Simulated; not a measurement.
# Li2Co2F8, r2SCAN: a self-consistent calculation at fixed positions

Program: an electronic-structure code (development build), plane waves with its own PAW datasets. The cell matches entry 1000261 of the Crystallography Open Database, at 1.000 times its volume per atom.

## Input

Lengths are in Å, energies in eV and positions fractional. Keys for the starting density, mixing and convergence are left out.

```yaml
crystal:
  lattice:
    - [5.42876458, 0.0, 0.0]
    - [0.0, 4.64548512, 0.0]
    - [-2.27331016, 0.0, 5.04798318]
  atoms:
    - { symbol: Li, position: [0.5, 0.5, 0.0] }
    - { symbol: Li, position: [0.5, 0.0, 0.5] }
    - { symbol: Co, position: [0.0, 0.0, 0.0] }
    - { symbol: Co, position: [0.0, 0.5, 0.5] }
    - { symbol: F, position: [0.8532, 0.7924, 0.6668] }
    - { symbol: F, position: [0.1468, 0.2924, 0.8332] }
    - { symbol: F, position: [0.1468, 0.2076, 0.3332] }
    - { symbol: F, position: [0.8532, 0.7076, 0.1668] }
    - { symbol: F, position: [0.3249, 0.6844, 0.6239] }
    - { symbol: F, position: [0.6751, 0.1844, 0.8761] }
    - { symbol: F, position: [0.6751, 0.3156, 0.3761] }
    - { symbol: F, position: [0.3249, 0.8156, 0.1239] }
kpoints:
  mp_grid: { grid: [4, 4, 4], shift: [0.5, 0.0, 0.5] }
magnetization:
  spin_polarized: false
scf:
  occupations: { method: fermi_dirac }
  lower_state_search: "off"
hamiltonian:
  pseudopotentials: { kind: paw }
  xc: r2scan
basis:
  ecutwfc: 500
```

## Result

- Free energy: -17157.3414 eV per cell, -1429.7784 eV per atom (its zero depends on the PAW datasets)
- Energy extrapolated to zero smearing: -17157.3355 eV per cell
- Valence electrons: 96
- k-points at the start of the run: 24
- Spin: not polarised

Electrons near each atom are the smooth valence density's integral over a sphere (radii in Å: Li 1.40, Co 1.39, F 0.96). The spheres may overlap, only waves up to 11 Å⁻¹ are summed, and the values aren't ionic charges.

| Atom | Electrons |
|---|---|
| Li 1 | 3.35 |
| Li 2 | 3.35 |
| Co 3 | 17.33 |
| Co 4 | 17.33 |
| F 5 | 6.71 |
| F 6 | 6.71 |
| F 7 | 6.71 |
| F 8 | 6.71 |
| F 9 | 6.74 |
| F 10 | 6.74 |
| F 11 | 6.74 |
| F 12 | 6.74 |

Long-wave Fourier components of the smooth valence density, as its integral over the cell times exp(-iG·r), in electrons:

| h k l | d, Å | Re | Im |
|---|---|---|---|
| 1 0 0 | 4.950 | 28.4 | 0.00 |
| 0 1 1 | 3.418 | 25.7 | 0.00 |
| 0 1 -1 | 3.418 | 25.7 | 0.00 |
| 1 1 0 | 3.387 | 1.39 | 0.00 |
| 1 -1 0 | 3.387 | -1.39 | 0.00 |
| 1 1 -1 | 3.270 | 34.4 | 0.00 |
| 1 -1 -1 | 3.270 | 34.4 | 0.00 |
| 1 0 -2 | 2.752 | 17.9 | 0.00 |
| 0 0 2 | 2.524 | 16.3 | 0.00 |
| 1 1 1 | 2.506 | 13.1 | 0.00 |
| 1 -1 1 | 2.506 | 13.1 | 0.00 |
| 2 0 0 | 2.475 | 8.72 | 0.00 |
| 1 1 -2 | 2.368 | 5.82 | 0.00 |
| 1 -1 -2 | 2.368 | -5.82 | 0.00 |

This state isn't known to be the ground state.
